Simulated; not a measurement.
# K2Sb2Mn2, a composed functional: a self-consistent calculation at fixed positions

Program: an electronic-structure code (development build), plane waves with its own PAW datasets. The cell matches entry 1521901 of the Crystallography Open Database, at 0.994 times its volume per atom.

## Input

Lengths are in Å, energies in eV and positions fractional. Keys for the starting density, mixing and convergence are left out.

```yaml
crystal:
  lattice:
    - [4.61980043, 0.0, 0.0]
    - [0.0, 4.61980043, 0.0]
    - [0.0, 0.0, 8.1048605]
  atoms:
    - { symbol: K, position: [0.0, 0.5, 0.656] }
    - { symbol: K, position: [0.5, 0.0, 0.344] }
    - { symbol: Sb, position: [0.0, 0.5, 0.196] }
    - { symbol: Sb, position: [0.5, 0.0, 0.804] }
    - { symbol: Mn, position: [0.0, 0.0, 0.0], spin: 4.5 }
    - { symbol: Mn, position: [0.5, 0.5, 0.0], spin: -4.5 }
kpoints:
  mp_grid: { grid: [4, 4, 3], shift: [0, 0, 0] }
magnetization:
  spin_polarized: true
scf:
  occupations: { method: fermi_dirac }
hamiltonian:
  pseudopotentials: { kind: paw }
  xc:
    exchange: pbe
    correlation: pbe
    exx: { coeff: 0.319, omega: 0.309 }
basis:
  ecutwfc: 420
```

## Result

- Free energy: -23857.1639 eV per cell, -3976.1940 eV per atom (its zero depends on the PAW datasets)
- Energy extrapolated to zero smearing: -23857.1639 eV per cell
- Valence electrons: 78
- k-points at the start of the run: 12
- Spin: collinear
- Total spin moment of the cell: about 0.0 μB

Electrons near each atom are the smooth valence density's integral over a sphere (radii in Å: K 1.40, Sb 1.40, Mn 1.40). The spheres may overlap, only waves up to 11 Å⁻¹ are summed, and the values aren't ionic charges. The spin moments are the program's own, from other spheres that don't overlap.

| Atom | Electrons | Spin moment, μB |
|---|---|---|
| K 1 | 7.86 | 0.00 |
| K 2 | 7.86 | 0.00 |
| Sb 3 | 13.30 | 0.00 |
| Sb 4 | 13.30 | 0.00 |
| Mn 5 | 13.92 | 4.48 |
| Mn 6 | 13.92 | -4.48 |

Long-wave Fourier components of the smooth valence density, as its integral over the cell times exp(-iG·r), in electrons:

| h k l | d, Å | Re | Im |
|---|---|---|---|
| 0 0 1 | 8.105 | 28.4 | 0.00 |
| 0 0 2 | 4.052 | 1.69 | 0.00 |
| 0 1 1 | 4.014 | 0.00 | 10.4 |
| 0 1 -1 | 4.014 | 0.00 | -10.4 |
| 1 0 1 | 4.014 | 0.00 | -10.4 |
| 1 0 -1 | 4.014 | 0.00 | 10.4 |
| 1 1 0 | 3.267 | -8.41 | 0.00 |
| 1 -1 0 | 3.267 | -8.41 | 0.00 |
| 0 1 2 | 3.046 | 0.00 | 20.8 |
| 0 1 -2 | 3.046 | 0.00 | -20.8 |
| 1 0 2 | 3.046 | 0.00 | -20.8 |
| 1 0 -2 | 3.046 | 0.00 | 20.8 |
| 1 1 1 | 3.030 | 20.5 | 0.00 |
| 1 1 -1 | 3.030 | 20.5 | 0.00 |

This state isn't known to be the ground state.
